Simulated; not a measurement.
# LiFeO2, a composed functional: a self-consistent calculation at fixed positions

Program: an electronic-structure code (development build), plane waves with its own PAW datasets. The cell is a known structure type with other elements put in, at an estimated volume. It was generated, and needn't be a real material.

## Input

Lengths are in Å, energies in eV and positions fractional. Keys for the starting density, mixing and convergence are left out.

```yaml
crystal:
  lattice:
    - [1.376771, 2.384636, 0.0]
    - [-1.376771, 2.384636, 0.0]
    - [0.0, -1.589754, 4.659545]
  atoms:
    - { symbol: Li, position: [0.0, 0.0, 0.0], spin: 0.0 }
    - { symbol: Fe, position: [0.5, 0.5, 0.5], spin: 4.0 }
    - { symbol: O, position: [0.2375, 0.2375, 0.7125], spin: 0.0 }
    - { symbol: O, position: [0.7625, 0.7625, 0.2875], spin: 0.0 }
kpoints:
  mp_grid: { grid: [8, 8, 4], shift: [0, 0, 0] }
magnetization:
  spin_polarized: true
scf:
  occupations: { method: fermi_dirac }
hamiltonian:
  pseudopotentials: { kind: paw }
  xc:
    exchange: hjs_pbesol
    correlation: pbesol
    exx: { coeff: 0.217, omega: 0.154 }
basis:
  ecutwfc: 420
```

## Result

- Free energy: -5785.4934 eV per cell, -1446.3734 eV per atom (its zero depends on the PAW datasets)
- Energy extrapolated to zero smearing: -5785.4934 eV per cell
- Valence electrons: 31
- k-points at the start of the run: 78
- Spin: collinear
- Total spin moment of the cell: about 1.0 μB

Electrons near each atom are the smooth valence density's integral over a sphere (radii in Å: Li 1.40, Fe 1.40, O 0.95). The spheres may overlap, only waves up to 11 Å⁻¹ are summed, and the values aren't ionic charges. The spin moments are the program's own, from other spheres that don't overlap.

| Atom | Electrons | Spin moment, μB |
|---|---|---|
| Li 1 | 3.58 | 0.00 |
| Fe 2 | 17.59 | 0.89 |
| O 3 | 5.86 | 0.00 |
| O 4 | 5.86 | 0.00 |

Long-wave Fourier components of the smooth valence density, as its integral over the cell times exp(-iG·r), in electrons:

| h k l | d, Å | Re | Im |
|---|---|---|---|
| 0 0 1 | 4.660 | -13.7 | 0.00 |
| 0 1 0 | 2.351 | -7.41 | 0.00 |
| 1 0 0 | 2.351 | -7.41 | 0.00 |
| 1 1 -1 | 2.351 | -7.41 | 0.00 |
| 0 0 2 | 2.330 | 4.74 | 0.00 |
| 0 1 -1 | 2.257 | 3.95 | 0.00 |
| 1 0 -1 | 2.257 | 3.95 | 0.00 |
| 1 1 0 | 2.257 | 3.95 | 0.00 |
| 0 1 1 | 1.970 | 15.4 | 0.00 |
| 1 0 1 | 1.970 | 15.4 | 0.00 |
| 1 1 -2 | 1.970 | 15.4 | 0.00 |
| 0 1 -2 | 1.814 | -4.25 | 0.00 |
| 1 0 -2 | 1.814 | -4.25 | 0.00 |
| 1 1 1 | 1.814 | -4.25 | 0.00 |

This state isn't known to be the ground state.
